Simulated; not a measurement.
# Sn4Fe2, PBE: a self-consistent calculation at fixed positions

Program: an electronic-structure code (development build), plane waves with its own PAW datasets. The cell is strained, with displaced atoms. It was generated, and needn't be a real material.

## Input

Lengths are in Å, energies in eV and positions fractional. Keys for the starting density, mixing and convergence are left out.

```yaml
crystal:
  lattice:
    - [-0.017323, 0.121171, 5.210882]
    - [3.358325, -3.310715, 2.520407]
    - [3.392815, 3.327883, -2.541679]
  atoms:
    - { symbol: Sn, position: [0.67816, 0.511717, 0.836679] }
    - { symbol: Sn, position: [0.174268, 0.18557, 0.507359] }
    - { symbol: Sn, position: [0.337597, 0.497308, 0.158325] }
    - { symbol: Sn, position: [0.848853, 0.812835, 0.546383] }
    - { symbol: Fe, position: [0.244176, 0.9987, 0.990308] }
    - { symbol: Fe, position: [0.736992, 0.985198, 0.991668] }
kpoints:
  mp_grid: { grid: [4, 4, 4], shift: [0.5, 0.0, 0.5] }
magnetization:
  spin_polarized: false
scf:
  occupations: { method: fermi_dirac }
  lower_state_search: "off"
hamiltonian:
  pseudopotentials: { kind: paw }
  xc: pbe
basis:
  ecutwfc: 420
```

## Result

- Free energy: -33056.6151 eV per cell, -5509.4358 eV per atom (its zero depends on the PAW datasets)
- Energy extrapolated to zero smearing: -33056.4783 eV per cell
- Valence electrons: 88
- k-points at the start of the run: 32
- Spin: not polarised

Electrons near each atom are the smooth valence density's integral over a sphere (radii in Å: Sn 1.40, Fe 1.40). The spheres may overlap, only waves up to 11 Å⁻¹ are summed, and the values aren't ionic charges.

| Atom | Electrons |
|---|---|
| Sn 1 | 12.29 |
| Sn 2 | 12.22 |
| Sn 3 | 12.25 |
| Sn 4 | 12.29 |
| Fe 5 | 15.65 |
| Fe 6 | 15.69 |

Long-wave Fourier components of the smooth valence density, as the integral over the cell of the density times exp(-iG·r), in electrons:

| h k l | d, Å | Re | Im |
|---|---|---|---|
| 0 0 1 | 4.788 | 17.9 | 5.42 |
| 0 1 0 | 4.762 | 14.4 | 2.08 |
| 1 0 0 | 4.217 | 0.23 | -0.32 |
| 1 0 -1 | 4.136 | 0.84 | -1.46 |
| 1 1 0 | 4.110 | -4.62 | -0.08 |
| 1 1 -1 | 4.036 | 1.18 | 2.26 |
| 0 1 -1 | 3.377 | 10.8 | -0.63 |
| 0 1 1 | 3.376 | 5.35 | 4.25 |
| 1 0 1 | 2.661 | -23.7 | 2.61 |
| 1 -1 0 | 2.659 | 22.3 | -1.28 |
| 1 -1 -1 | 2.638 | -20.4 | -1.09 |
| 1 1 1 | 2.633 | 19.7 | -2.72 |
| 2 1 -1 | 2.603 | 7.36 | -3.99 |
| 1 0 -2 | 2.600 | 17.6 | -0.01 |

This state isn't known to be the ground state. Spin polarisation was switched off, and a magnetic state may lie much lower.
